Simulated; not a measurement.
# Au5ZnSe, RPBE with spin-orbit coupling: a self-consistent calculation at fixed positions

Program: an electronic-structure code (development build), plane waves with its own PAW datasets. The cell is a known structure type with other elements put in, at an estimated volume, with no exact symmetry. It was generated, and needn't be a real material.

## Input

Lengths are in Å, energies in eV and positions fractional. Keys for the starting density, mixing and convergence are left out.

```yaml
crystal:
  lattice:
    - [4.24793527, -0.01229962, 0.01268006]
    - [-0.01229962, 4.16399867, -0.07407932]
    - [0.02227073, -0.13010861, 7.28636962]
  atoms:
    - { symbol: Au, position: [0.513386, 0.01138, 0.73287] }
    - { symbol: Au, position: [0.013295, 0.493558, 0.672307] }
    - { symbol: Au, position: [0.480061, 0.993736, 0.309809] }
    - { symbol: Au, position: [0.996588, 0.485904, 0.244748] }
    - { symbol: Au, position: [0.009324, 0.040116, 0.978376] }
    - { symbol: Zn, position: [0.520245, 0.4653, 0.002776] }
    - { symbol: Se, position: [0.99596, 0.005467, 0.511933] }
kpoints:
  mp_grid: { grid: [4, 4, 3], shift: [0.5, 0.5, 0.5] }
magnetization:
  noncollinear: true
  spin_orbit: true
scf:
  occupations: { method: fermi_dirac }
hamiltonian:
  pseudopotentials: { kind: paw_fr }
  xc: rpbe
basis:
  ecutwfc: 420
```

## Result

- Free energy: -74802.4572 eV per cell, -10686.0653 eV per atom (its zero depends on the PAW datasets)
- Energy extrapolated to zero smearing: -74802.4015 eV per cell
- Valence electrons: 123
- k-points at the start of the run: 24
- Spin: spinor wavefunctions, with every site's spin moment under 0.01 μB

Electrons near each atom are the smooth valence density's integral over a sphere (radii in Å: Au 1.40, Zn 1.40, Se 1.40). The spheres may overlap, only waves up to 11 Å⁻¹ are summed, and the values aren't ionic charges.

| Atom | Electrons |
|---|---|
| Au 1 | 17.92 |
| Au 2 | 18.01 |
| Au 3 | 17.84 |
| Au 4 | 17.84 |
| Au 5 | 17.83 |
| Zn 6 | 11.10 |
| Se 7 | 15.48 |

Long-wave Fourier components of the smooth valence density, as its integral over the cell times exp(-iG·r), in electrons:

| h k l | d, Å | Re | Im |
|---|---|---|---|
| 0 0 1 | 7.283 | -2.18 | 2.33 |
| 1 0 0 | 4.248 | 17.9 | -0.80 |
| 0 1 0 | 4.162 | 17.4 | -8.56 |
| 1 0 1 | 3.679 | -8.56 | 1.48 |
| 0 1 -1 | 3.670 | -9.73 | -10.1 |
| 1 0 -1 | 3.660 | -5.91 | 0.77 |
| 0 0 2 | 3.641 | -10.0 | -4.25 |
| 0 1 1 | 3.559 | -7.27 | 0.36 |
| 1 -1 0 | 2.981 | -16.3 | 1.41 |
| 1 1 0 | 2.964 | -15.9 | -3.76 |
| 0 1 -2 | 2.790 | 11.1 | -19.6 |
| 1 -1 1 | 2.788 | 15.9 | 1.12 |
| 1 0 2 | 2.773 | 14.9 | -12.1 |
| 1 1 -1 | 2.766 | 22.2 | -4.76 |

This state isn't known to be the ground state.
